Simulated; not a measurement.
# SrCd2Sn2, PBE: a self-consistent calculation at fixed positions

Program: an electronic-structure code (development build), plane waves with its own PAW datasets. The cell is a known structure type with other elements put in, then strained and with its atoms displaced. It was generated, and needn't be a real material.

## Input

Lengths are in Å, energies in eV and positions fractional. Keys for the starting density, mixing and convergence are left out.

```yaml
crystal:
  lattice:
    - [2.213027, 3.955873, 0.037315]
    - [-2.276417, 3.992471, 0.026955]
    - [0.017209, 0.061637, 8.017138]
  atoms:
    - { symbol: Sr, position: [0.999042, 0.976299, 0.997277] }
    - { symbol: Cd, position: [0.332776, 0.334472, 0.615703] }
    - { symbol: Cd, position: [0.654199, 0.732671, 0.416351] }
    - { symbol: Sn, position: [0.272419, 0.44788, 0.267691] }
    - { symbol: Sn, position: [0.663788, 0.587311, 0.741195] }
kpoints:
  mp_grid: { grid: [5, 5, 3], shift: [0.0, 0.5, 0.5] }
magnetization:
  spin_polarized: false
scf:
  occupations: { method: fermi_dirac, width: 0.0126 }
  lower_state_search: "off"
hamiltonian:
  pseudopotentials: { kind: paw }
  xc: pbe
basis:
  ecutwfc: 420
```

## Result

- Free energy: -32101.5270 eV per cell, -6420.3054 eV per atom (its zero depends on the PAW datasets)
- Energy extrapolated to zero smearing: -32101.5259 eV per cell
- Valence electrons: 78
- k-points at the start of the run: 38
- Spin: not polarised

Electrons near each atom are the smooth valence density's integral over a sphere (radii in Å: Sr 1.40, Cd 1.40, Sn 1.40). The spheres may overlap, only waves up to 11 Å⁻¹ are summed, and the values aren't ionic charges.

| Atom | Electrons |
|---|---|
| Sr 1 | 8.06 |
| Cd 2 | 18.91 |
| Cd 3 | 18.88 |
| Sn 4 | 12.34 |
| Sn 5 | 12.44 |

Long-wave Fourier components of the smooth valence density, as its integral over the cell times exp(-iG·r), in electrons:

| h k l | d, Å | Re | Im |
|---|---|---|---|
| 0 0 1 | 8.016 | -23.7 | 3.27 |
| 0 0 2 | 4.008 | -4.07 | -0.65 |
| 1 1 0 | 3.973 | -15.6 | 4.13 |
| 0 1 0 | 3.936 | -21.7 | 4.96 |
| 1 0 0 | 3.882 | -17.1 | -1.94 |
| 1 1 1 | 3.583 | 26.0 | 1.60 |
| 0 1 1 | 3.538 | 21.8 | -5.57 |
| 1 1 -1 | 3.538 | 15.9 | -3.38 |
| 0 1 -1 | 3.528 | 5.60 | 0.96 |
| 1 0 1 | 3.510 | 16.2 | -4.42 |
| 1 0 -1 | 3.478 | 20.7 | 3.69 |
| 1 1 2 | 2.844 | 16.1 | -4.27 |
| 0 1 2 | 2.814 | -4.71 | 8.61 |
| 1 0 2 | 2.805 | -13.0 | 5.23 |

This state isn't known to be the ground state.
